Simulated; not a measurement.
# Pb2V2O6, r2SCAN +U: a self-consistent calculation at fixed positions

Program: an electronic-structure code (development build), plane waves with its own PAW datasets. The cell matches entry 4004042 of the Crystallography Open Database, at 0.975 times its volume per atom.

## Input

Lengths are in Å, energies in eV and positions fractional. Keys for the starting density, mixing and convergence are left out.

```yaml
crystal:
  lattice:
    - [3.77251192, 0.0, 4.63819694]
    - [0.0, 3.77251192, 0.0]
    - [3.77251192, 0.0, -4.63819694]
  atoms:
    - { symbol: Pb, position: [0.0, 0.0, 0.0], spin: 0.0 }
    - { symbol: Pb, position: [0.5, 0.0, 0.5], spin: 0.0 }
    - { symbol: V, position: [0.0334, 0.5, 0.4666], spin: 2.0 }
    - { symbol: V, position: [0.5334, 0.5, 0.9666], spin: -2.0 }
    - { symbol: O, position: [0.3551, 0.5, 0.1449], spin: 0.0 }
    - { symbol: O, position: [0.8551, 0.5, 0.6449], spin: 0.0 }
    - { symbol: O, position: [0.09445, 0.0, 0.40555], spin: 0.0 }
    - { symbol: O, position: [0.59445, 0.0, 0.90555], spin: 0.0 }
    - { symbol: O, position: [0.34445, 0.5, 0.65555], spin: 0.0 }
    - { symbol: O, position: [0.84445, 0.5, 0.15555], spin: 0.0 }
kpoints:
  mp_grid: { grid: [3, 5, 3], shift: [0.0, 0.5, 0.0] }
magnetization:
  spin_polarized: true
scf:
  occupations: { method: fermi_dirac }
hamiltonian:
  pseudopotentials: { kind: paw }
  xc: r2scan
  hubbard:
    projectors: all-electron-ortho-atomic
    sites: [{ species: V, l: d, u_eff: 3.1 }]
basis:
  ecutwfc: 500
```

## Result

- Free energy: -33087.8624 eV per cell, -3308.7862 eV per atom (its zero depends on the PAW datasets)
- Energy extrapolated to zero smearing: -33087.8624 eV per cell
- Valence electrons: 90
- k-points at the start of the run: 12
- Spin: collinear
- Total spin moment of the cell: about 0.0 μB

Electrons near each atom are the smooth valence density's integral over a sphere (radii in Å: Pb 1.40, V 1.40, O 0.95). The spheres may overlap, only waves up to 11 Å⁻¹ are summed, and the values aren't ionic charges. The spin moments are the program's own, from other spheres that don't overlap.

| Atom | Electrons | Spin moment, μB |
|---|---|---|
| Pb 1 | 11.94 | 0.00 |
| Pb 2 | 11.94 | 0.00 |
| V 3 | 13.47 | 0.75 |
| V 4 | 13.47 | -0.75 |
| O 5 | 5.75 | 0.10 |
| O 6 | 5.75 | -0.10 |
| O 7 | 5.77 | 0.00 |
| O 8 | 5.77 | 0.00 |
| O 9 | 5.77 | 0.00 |
| O 10 | 5.77 | 0.00 |

Long-wave Fourier components of the smooth valence density, as its integral over the cell times exp(-iG·r), in electrons:

| h k l | d, Å | Re | Im |
|---|---|---|---|
| 1 0 -1 | 4.638 | -3.70 | 17.8 |
| 0 1 0 | 3.772 | -10.4 | 0.00 |
| 1 0 1 | 3.772 | -10.5 | 0.00 |
| 0 0 2 | 2.927 | 27.1 | -1.99 |
| 1 1 -1 | 2.927 | 27.1 | 2.00 |
| 1 -1 -1 | 2.927 | 27.1 | 2.00 |
| 2 0 0 | 2.927 | 27.1 | 1.99 |
| 1 1 1 | 2.668 | 19.6 | 0.00 |
| 1 -1 1 | 2.668 | 19.6 | 0.00 |
| 2 0 -2 | 2.319 | 2.85 | -23.8 |
| 2 1 0 | 2.312 | 6.05 | -15.4 |
| 2 -1 0 | 2.312 | 6.05 | -15.4 |
| 0 1 2 | 2.312 | 6.05 | 15.4 |
| 0 1 -2 | 2.312 | 6.05 | -15.4 |

This state isn't known to be the ground state.
